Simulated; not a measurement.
# MnS, PBE +U with spin-orbit coupling: a self-consistent calculation at fixed positions

Program: an electronic-structure code (development build), plane waves with its own PAW datasets. The cell is a known structure type with other elements put in, then strained and with its atoms displaced. It was generated, and needn't be a real material.

## Input

Lengths are in Å, energies in eV and positions fractional. Keys for the starting density, mixing and convergence are left out.

```yaml
crystal:
  lattice:
    - [-0.016975, 2.412202, 2.412408]
    - [2.410263, -0.036858, 2.432291]
    - [2.383655, 2.405478, -0.01025]
  atoms:
    - { symbol: Mn, position: [0.009293, 0.008552, 0.962964], spin: 4.5, spin_axis: [-0.6303, -0.03182, 0.7757] }
    - { symbol: S, position: [0.544324, 0.481802, 0.505529] }
kpoints:
  mp_grid: { grid: [6, 6, 6], shift: [0.5, 0.0, 0.0] }
magnetization:
  noncollinear: true
  spin_orbit: true
scf:
  occupations: { method: gaussian, width: 0.1413 }
hamiltonian:
  pseudopotentials: { kind: paw_fr }
  xc: pbe
  hubbard:
    projectors: all-electron-ortho-atomic
    sites: [{ species: Mn, l: d, u: 2.75, j: 0.68 }]
basis:
  ecutwfc: 420
```

## Result

- Free energy: -4800.8131 eV per cell, -2400.4065 eV per atom (its zero depends on the PAW datasets)
- Energy extrapolated to zero smearing: -4800.8070 eV per cell
- Valence electrons: 21
- k-points at the start of the run: 216
- Spin: spinor wavefunctions
- Total spin moment of the cell: about (-0.9, -0.6, 4.4) μB

Electrons near each atom are the smooth valence density's integral over a sphere (radii in Å: Mn 1.40, S 1.32). The spheres may overlap, only waves up to 11 Å⁻¹ are summed, and the values aren't ionic charges. The spin moments are the program's own, under a smooth weight round each atom that overlaps its neighbours', so an atom can show some of a neighbour's spin and they needn't add up to the total.

| Atom | Electrons | Spin moment (x, y, z), μB |
|---|---|---|
| Mn 1 | 14.50 | -0.80, -0.47, 3.79 |
| S 2 | 5.73 | -0.07, -0.04, 0.33 |

Eigenvalues of the Hubbard occupation matrices (spin and orbital together):

- Mn 1 3d: 0.10 0.10 0.10 0.16 0.17 0.94 0.95 0.99 0.99 0.99

Long-wave Fourier components of the smooth valence density, as its integral over the cell times exp(-iG·r), in electrons:

| h k l | d, Å | Re | Im |
|---|---|---|---|
| 0 1 0 | 2.826 | 7.56 | -0.82 |
| 1 0 0 | 2.796 | 7.63 | 0.09 |
| 0 0 1 | 2.785 | 7.28 | 2.38 |
| 1 1 1 | 2.770 | 7.52 | 1.67 |
| 1 1 0 | 2.427 | 10.6 | -1.28 |
| 1 0 1 | 2.427 | 10.4 | 1.05 |
| 0 1 1 | 2.405 | 10.4 | 1.72 |
| 0 1 -1 | 1.727 | 6.45 | -1.76 |
| 1 -1 0 | 1.724 | 6.67 | -0.15 |
| 1 2 1 | 1.712 | 6.61 | 0.40 |
| 2 1 1 | 1.706 | 6.53 | 0.27 |
| 1 0 -1 | 1.705 | 6.31 | -1.88 |
| 1 1 2 | 1.693 | 6.10 | 2.10 |
| 1 -1 1 | 1.475 | 5.08 | 1.11 |

This state isn't known to be the ground state.
